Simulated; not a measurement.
# TmN4H12, a composed functional: a self-consistent calculation at fixed positions

Program: an electronic-structure code (development build), plane waves with its own PAW datasets. The system is an isolated atom, molecule or cluster in a periodic box.

## Input

Lengths are in Å, energies in eV and positions fractional. Keys for the starting density, mixing and convergence are left out.

```yaml
crystal:
  lattice:
    - [12.319093, 0.0, 0.0]
    - [0.0, 12.319093, 0.0]
    - [0.0, 0.0, 12.319093]
  atoms:
    - { symbol: Tm, position: [0.5, 0.5, 0.5], spin: 2 }
    - { symbol: "N", position: [0.626050063, 0.626050063, 0.626050063] }
    - { symbol: H, position: [0.611723466, 0.611723466, 0.70633117] }
    - { symbol: H, position: [0.70633117, 0.611723466, 0.611723466] }
    - { symbol: H, position: [0.611723466, 0.70633117, 0.611723466] }
    - { symbol: "N", position: [0.626050063, 0.373949937, 0.373949937] }
    - { symbol: H, position: [0.674795269, 0.325204731, 0.419812436] }
    - { symbol: H, position: [0.580187564, 0.325204731, 0.325204731] }
    - { symbol: H, position: [0.674795269, 0.419812436, 0.325204731] }
    - { symbol: "N", position: [0.373949937, 0.626050063, 0.373949937] }
    - { symbol: H, position: [0.325204731, 0.674795269, 0.419812436] }
    - { symbol: H, position: [0.419812436, 0.674795269, 0.325204731] }
    - { symbol: H, position: [0.325204731, 0.580187564, 0.325204731] }
    - { symbol: "N", position: [0.373949937, 0.373949937, 0.626050063] }
    - { symbol: H, position: [0.388276534, 0.388276534, 0.70633117] }
    - { symbol: H, position: [0.29366883, 0.388276534, 0.611723466] }
    - { symbol: H, position: [0.388276534, 0.29366883, 0.611723466] }
kpoints:
  mp_grid: { grid: [1, 1, 1], shift: [0.0, 0.0, 0.0] }
magnetization:
  spin_polarized: true
scf:
  occupations: { method: gaussian, width: 0.0413 }
hamiltonian:
  pseudopotentials: { kind: paw }
  xc: { exchange: r2scan, correlation: pbesol }
basis:
  ecutwfc: 500
```

## Result

- Free energy: -14674.6326 eV per cell, -863.2137 eV per atom (its zero depends on the PAW datasets)
- Energy extrapolated to zero smearing: -14674.6326 eV per cell
- Valence electrons: 55
- k-points at the start of the run: 1
- Spin: collinear
- Total spin moment of the cell: about 1.0 μB

Electrons near each atom are the smooth valence density's integral over a sphere (radii in Å: Tm 1.40, N 1.02, H 0.66). The spheres may overlap, only waves up to 11 Å⁻¹ are summed, and the values aren't ionic charges. The spin moments are the program's own, from other spheres that don't overlap.

| Atom | Electrons | Spin moment, μB |
|---|---|---|
| Tm 1 | 20.78 | 1.00 |
| N 2 | 5.49 | 0.00 |
| H 3 | 0.95 | 0.00 |
| H 4 | 0.95 | 0.00 |
| H 5 | 0.95 | 0.00 |
| N 6 | 5.49 | 0.00 |
| H 7 | 0.95 | 0.00 |
| H 8 | 0.95 | 0.00 |
| H 9 | 0.95 | 0.00 |
| N 10 | 5.49 | 0.00 |
| H 11 | 0.95 | 0.00 |
| H 12 | 0.95 | 0.00 |
| H 13 | 0.95 | 0.00 |
| N 14 | 5.49 | 0.00 |
| H 15 | 0.95 | 0.00 |
| H 16 | 0.95 | 0.00 |
| H 17 | 0.95 | 0.00 |

Long-wave Fourier components of the smooth valence density, as its integral over the cell times exp(-iG·r), in electrons:

| h k l | d, Å | Re | Im |
|---|---|---|---|
| 0 0 1 | 12.319 | -42.8 | -0.02 |
| 0 1 0 | 12.319 | -42.8 | 0.00 |
| 1 0 0 | 12.319 | -42.8 | 0.00 |
| 0 1 1 | 8.711 | 34.7 | 0.00 |
| 0 1 -1 | 8.711 | 34.7 | 0.00 |
| 1 0 1 | 8.711 | 34.7 | 0.00 |
| 1 0 -1 | 8.711 | 34.7 | 0.00 |
| 1 1 0 | 8.711 | 34.7 | 0.00 |
| 1 -1 0 | 8.711 | 34.7 | 0.00 |
| 1 1 1 | 7.112 | -29.3 | -10.7 |
| 1 1 -1 | 7.112 | -29.3 | 10.7 |
| 1 -1 1 | 7.112 | -29.3 | 10.7 |
| 1 -1 -1 | 7.112 | -29.3 | -10.7 |
| 0 0 2 | 6.160 | 18.4 | -0.02 |

This state isn't known to be the ground state.
